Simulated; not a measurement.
# S8Lu4Sb2, a composed functional: a self-consistent calculation at fixed positions

Program: an electronic-structure code (development build), plane waves with its own PAW datasets. The cell is a known structure type with other elements put in, then strained and with its atoms displaced. It was generated, and needn't be a real material.

## Input

Lengths are in Å, energies in eV and positions fractional. Keys for the starting density, mixing and convergence are left out.

```yaml
crystal:
  lattice:
    - [-0.05222, 5.599331, 5.506192]
    - [5.503141, -0.072278, 5.52625]
    - [5.425568, 5.541817, 0.005294]
  atoms:
    - { symbol: S, position: [0.386024, 0.378721, 0.37193] }
    - { symbol: S, position: [0.379082, 0.876758, 0.868234] }
    - { symbol: S, position: [0.378748, 0.381233, 0.862927] }
    - { symbol: S, position: [0.874494, 0.378345, 0.872981] }
    - { symbol: S, position: [0.871809, 0.377419, 0.374297] }
    - { symbol: S, position: [0.875094, 0.874103, 0.867502] }
    - { symbol: S, position: [0.374453, 0.873622, 0.370963] }
    - { symbol: S, position: [0.864738, 0.874732, 0.381505] }
    - { symbol: Lu, position: [0.624118, 0.624305, 0.625249] }
    - { symbol: Lu, position: [0.123799, 0.625138, 0.627011] }
    - { symbol: Lu, position: [0.626318, 0.623849, 0.126171] }
    - { symbol: Lu, position: [0.6279, 0.119812, 0.628072] }
    - { symbol: Sb, position: [0.003756, 0.994966, 0.002661] }
    - { symbol: Sb, position: [0.248584, 0.252076, 0.249758] }
kpoints:
  mp_grid: { grid: [3, 3, 3], shift: [0.5, 0.0, 0.5] }
magnetization:
  spin_polarized: false
scf:
  occupations: { method: fermi_dirac }
  lower_state_search: "off"
hamiltonian:
  pseudopotentials: { kind: paw }
  xc: { exchange: { rpw86: 0.76, pbe: 0.24 }, correlation: pbe }
basis:
  ecutwfc: 420
```

## Result

- Free energy: -79508.4474 eV per cell, -5679.1748 eV per atom (its zero depends on the PAW datasets)
- Energy extrapolated to zero smearing: -79508.3417 eV per cell
- Valence electrons: 178
- k-points at the start of the run: 14
- Spin: not polarised

Electrons near each atom are the smooth valence density's integral over a sphere (radii in Å: S 1.32, Lu 1.40, Sb 1.40). The spheres may overlap, only waves up to 11 Å⁻¹ are summed, and the values aren't ionic charges.

| Atom | Electrons |
|---|---|
| S 1 | 5.46 |
| S 2 | 5.47 |
| S 3 | 5.47 |
| S 4 | 5.44 |
| S 5 | 5.47 |
| S 6 | 5.48 |
| S 7 | 5.45 |
| S 8 | 5.48 |
| Lu 9 | 22.84 |
| Lu 10 | 22.82 |
| Lu 11 | 22.83 |
| Lu 12 | 22.83 |
| Sb 13 | 13.24 |
| Sb 14 | 13.22 |

Long-wave Fourier components of the smooth valence density, as its integral over the cell times exp(-iG·r), in electrons:

| h k l | d, Å | Re | Im |
|---|---|---|---|
| 0 1 0 | 6.458 | -19.1 | 20.1 |
| 1 0 0 | 6.426 | -19.1 | 19.8 |
| 1 1 1 | 6.347 | -19.8 | -19.1 |
| 0 0 1 | 6.338 | -19.1 | 19.7 |
| 1 0 1 | 5.606 | 0.08 | -0.60 |
| 1 1 0 | 5.513 | -0.04 | 0.06 |
| 0 1 1 | 5.489 | -0.75 | 0.32 |
| 1 -1 0 | 3.969 | 21.4 | 0.15 |
| 0 1 -1 | 3.936 | 21.3 | -0.73 |
| 2 1 1 | 3.926 | 21.3 | -0.59 |
| 1 2 1 | 3.899 | 21.2 | -0.84 |
| 1 0 -1 | 3.881 | 21.1 | -0.68 |
| 1 1 2 | 3.877 | 21.1 | -0.89 |
| 1 -1 1 | 3.394 | 34.1 | -37.1 |

This state isn't known to be the ground state.
